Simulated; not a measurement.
# TlSc3B, a composed functional: a self-consistent calculation at fixed positions

Program: an electronic-structure code (development build), plane waves with its own PAW datasets. The cell is strained, with displaced atoms. It was generated, and needn't be a real material.

## Input

Lengths are in Å, energies in eV and positions fractional. Keys for the starting density, mixing and convergence are left out.

```yaml
crystal:
  lattice:
    - [4.533917, 0.048191, -0.094776]
    - [0.048191, 4.57109, 0.01402]
    - [-0.094776, 0.01402, 4.42976]
  atoms:
    - { symbol: Tl, position: [0.012017, 0.980867, 0.006031] }
    - { symbol: Sc, position: [0.955868, 0.524501, 0.505873] }
    - { symbol: Sc, position: [0.465156, 0.037026, 0.472778] }
    - { symbol: Sc, position: [0.504863, 0.472525, 0.984885] }
    - { symbol: B, position: [0.517121, 0.500976, 0.536365] }
kpoints:
  mp_grid: { grid: [4, 4, 4], shift: [0.0, 0.5, 0.5] }
magnetization:
  spin_polarized: false
scf:
  occupations: { method: gaussian, width: 0.0891 }
  lower_state_search: "off"
hamiltonian:
  pseudopotentials: { kind: paw }
  xc: { exchange: { rpw86: 0.81, b88: 0.19 }, correlation: vwn5 }
basis:
  ecutwfc: 420
```

## Result

- Free energy: -18303.6485 eV per cell, -3660.7297 eV per atom (its zero depends on the PAW datasets)
- Energy extrapolated to zero smearing: -18303.6436 eV per cell
- Valence electrons: 49
- k-points at the start of the run: 32
- Spin: not polarised

Electrons near each atom are the smooth valence density's integral over a sphere (radii in Å: Tl 1.40, Sc 1.40, B 1.15). The spheres may overlap, only waves up to 11 Å⁻¹ are summed, and the values aren't ionic charges.

| Atom | Electrons |
|---|---|
| Tl 1 | 11.56 |
| Sc 2 | 9.87 |
| Sc 3 | 9.77 |
| Sc 4 | 9.92 |
| B 5 | 3.29 |

Long-wave Fourier components of the smooth valence density, as its integral over the cell times exp(-iG·r), in electrons:

| h k l | d, Å | Re | Im |
|---|---|---|---|
| 0 1 0 | 4.570 | -1.16 | -0.94 |
| 1 0 0 | 4.530 | -1.19 | 0.30 |
| 0 0 1 | 4.427 | -0.91 | -0.09 |
| 1 1 0 | 3.252 | 2.58 | 0.34 |
| 1 0 -1 | 3.235 | 2.94 | -0.99 |
| 0 1 1 | 3.191 | 2.60 | -2.43 |
| 1 -1 0 | 3.183 | 3.55 | -8.73 |
| 0 1 -1 | 3.169 | 2.88 | 2.95 |
| 1 0 1 | 3.101 | 1.97 | -0.96 |
| 1 1 -1 | 2.654 | 21.6 | 0.47 |
| 1 -1 -1 | 2.628 | 20.4 | 1.38 |
| 1 1 1 | 2.590 | 21.1 | 3.11 |
| 1 -1 1 | 2.543 | 19.3 | 3.86 |
| 0 2 0 | 2.285 | 19.1 | -0.78 |

This state isn't known to be the ground state.
